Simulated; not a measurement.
# Se4Ga2Zn, PBEsol: a self-consistent calculation at fixed positions

Program: an electronic-structure code (development build), plane waves with its own PAW datasets. The cell is a known structure type with other elements put in, at an estimated volume. It was generated, and needn't be a real material.

## Input

Lengths are in Å, energies in eV and positions fractional. Keys for the starting density, mixing and convergence are left out.

```yaml
crystal:
  lattice:
    - [0.0, 5.553748, 0.0]
    - [5.553748, 0.0, 0.0]
    - [2.776874, 2.776874, -5.188205]
  atoms:
    - { symbol: Se, position: [0.39, 0.38, 0.74] }
    - { symbol: Se, position: [0.62, 0.13, 0.26] }
    - { symbol: Se, position: [0.87, 0.88, 0.74] }
    - { symbol: Se, position: [0.12, 0.61, 0.26] }
    - { symbol: Ga, position: [0.75, 0.25, 0.5] }
    - { symbol: Ga, position: [0.5, 0.5, 0.0] }
    - { symbol: Zn, position: [0.0, 0.0, 0.0] }
kpoints:
  mp_grid: { grid: [4, 4, 4], shift: [0.0, 0.0, 0.0] }
magnetization:
  spin_polarized: false
scf:
  occupations: { method: fermi_dirac }
  lower_state_search: "off"
hamiltonian:
  pseudopotentials: { kind: paw }
  xc: pbesol
basis:
  ecutwfc: 420
```

## Result

- Free energy: -32467.9360 eV per cell, -4638.2766 eV per atom (its zero depends on the PAW datasets)
- Energy extrapolated to zero smearing: -32467.9360 eV per cell
- Valence electrons: 102
- k-points at the start of the run: 14
- Spin: not polarised

Electrons near each atom are the smooth valence density's integral over a sphere (radii in Å: Se 1.40, Ga 1.40, Zn 1.40). The spheres may overlap, only waves up to 11 Å⁻¹ are summed, and the values aren't ionic charges.

| Atom | Electrons |
|---|---|
| Se 1 | 15.21 |
| Se 2 | 15.21 |
| Se 3 | 15.21 |
| Se 4 | 15.21 |
| Ga 5 | 12.61 |
| Ga 6 | 12.36 |
| Zn 7 | 11.46 |

Long-wave Fourier components of the smooth valence density, as its integral over the cell times exp(-iG·r), in electrons:

| h k l | d, Å | Re | Im |
|---|---|---|---|
| 0 0 1 | 5.188 | 6.86 | 0.00 |
| 0 1 0 | 4.896 | -1.94 | -12.2 |
| 0 1 1 | 4.896 | -1.94 | 12.2 |
| 1 0 0 | 4.896 | -1.94 | 12.2 |
| 1 0 1 | 4.896 | -1.94 | -12.2 |
| 1 1 1 | 3.927 | 9.34 | 0.00 |
| 1 -1 0 | 3.927 | 9.34 | 0.00 |
| 1 1 0 | 3.131 | 27.1 | 44.7 |
| 1 1 2 | 3.131 | 27.1 | -44.7 |
| 1 -1 1 | 3.131 | 27.1 | 44.7 |
| 1 -1 -1 | 3.131 | 27.1 | -44.7 |
| 0 1 2 | 2.936 | 0.45 | -7.93 |
| 0 1 -1 | 2.936 | 0.45 | 7.93 |
| 1 0 2 | 2.936 | 0.45 | 7.93 |

This state isn't known to be the ground state.
